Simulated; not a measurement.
# Bi2K2P12, r2SCAN: a self-consistent calculation at fixed positions

Program: an electronic-structure code (development build), plane waves with its own PAW datasets. The cell is a known structure type with other elements put in, at an estimated volume. It was generated, and needn't be a real material.

## Input

Lengths are in Å, energies in eV and positions fractional. Keys for the starting density, mixing and convergence are left out.

```yaml
crystal:
  lattice:
    - [5.751057, 0.0, 0.0]
    - [0.0, 5.751057, 0.0]
    - [0.0, 0.0, 11.035279]
  atoms:
    - { symbol: Bi, position: [0.0, 0.0, 0.25] }
    - { symbol: Bi, position: [0.0, 0.0, 0.75] }
    - { symbol: K, position: [0.5, 0.5, 0.0] }
    - { symbol: K, position: [0.5, 0.5, 0.5] }
    - { symbol: P, position: [0.29, 0.71, 0.25] }
    - { symbol: P, position: [0.71, 0.71, 0.75] }
    - { symbol: P, position: [0.71, 0.29, 0.25] }
    - { symbol: P, position: [0.29, 0.29, 0.75] }
    - { symbol: P, position: [0.28, 0.13, 0.11] }
    - { symbol: P, position: [0.13, 0.72, 0.89] }
    - { symbol: P, position: [0.72, 0.87, 0.11] }
    - { symbol: P, position: [0.87, 0.28, 0.89] }
    - { symbol: P, position: [0.72, 0.13, 0.61] }
    - { symbol: P, position: [0.87, 0.72, 0.39] }
    - { symbol: P, position: [0.28, 0.87, 0.61] }
    - { symbol: P, position: [0.13, 0.28, 0.39] }
kpoints:
  mp_grid: { grid: [3, 3, 2], shift: [0.5, 0.5, 0.5] }
magnetization:
  spin_polarized: false
scf:
  occupations: { method: fermi_dirac }
  lower_state_search: "off"
hamiltonian:
  pseudopotentials: { kind: paw }
  xc: r2scan
basis:
  ecutwfc: 500
```

## Result

- Free energy: -36990.2536 eV per cell, -2311.8909 eV per atom (its zero depends on the PAW datasets)
- Energy extrapolated to zero smearing: -36990.0456 eV per cell
- Valence electrons: 108
- k-points at the start of the run: 3
- Spin: not polarised

Electrons near each atom are the smooth valence density's integral over a sphere (radii in Å: Bi 1.40, K 1.40, P 1.39). The spheres may overlap, only waves up to 11 Å⁻¹ are summed, and the values aren't ionic charges.

| Atom | Electrons |
|---|---|
| Bi 1 | 13.65 |
| Bi 2 | 13.65 |
| K 3 | 8.03 |
| K 4 | 8.03 |
| P 5 | 4.28 |
| P 6 | 4.28 |
| P 7 | 4.28 |
| P 8 | 4.28 |
| P 9 | 4.28 |
| P 10 | 4.28 |
| P 11 | 4.28 |
| P 12 | 4.28 |
| P 13 | 4.28 |
| P 14 | 4.28 |
| P 15 | 4.28 |
| P 16 | 4.28 |

Long-wave Fourier components of the smooth valence density, as its integral over the cell times exp(-iG·r), in electrons:

| h k l | d, Å | Re | Im |
|---|---|---|---|
| 0 1 0 | 5.751 | 13.2 | 0.00 |
| 1 0 0 | 5.751 | 13.2 | 0.00 |
| 0 0 2 | 5.518 | -18.5 | 0.00 |
| 1 1 0 | 4.067 | 30.6 | 0.00 |
| 1 -1 0 | 4.067 | 30.6 | 0.00 |
| 0 1 2 | 3.982 | -28.6 | -9.18 |
| 0 1 -2 | 3.982 | -28.6 | 9.18 |
| 1 0 2 | 3.982 | -28.6 | 9.18 |
| 1 0 -2 | 3.982 | -28.6 | -9.18 |
| 1 1 1 | 3.816 | 0.00 | -0.37 |
| 1 1 -1 | 3.816 | 0.00 | 0.37 |
| 1 -1 1 | 3.816 | 0.00 | 0.37 |
| 1 -1 -1 | 3.816 | 0.00 | -0.37 |
| 1 1 2 | 3.274 | -7.09 | 0.00 |

This state isn't known to be the ground state.
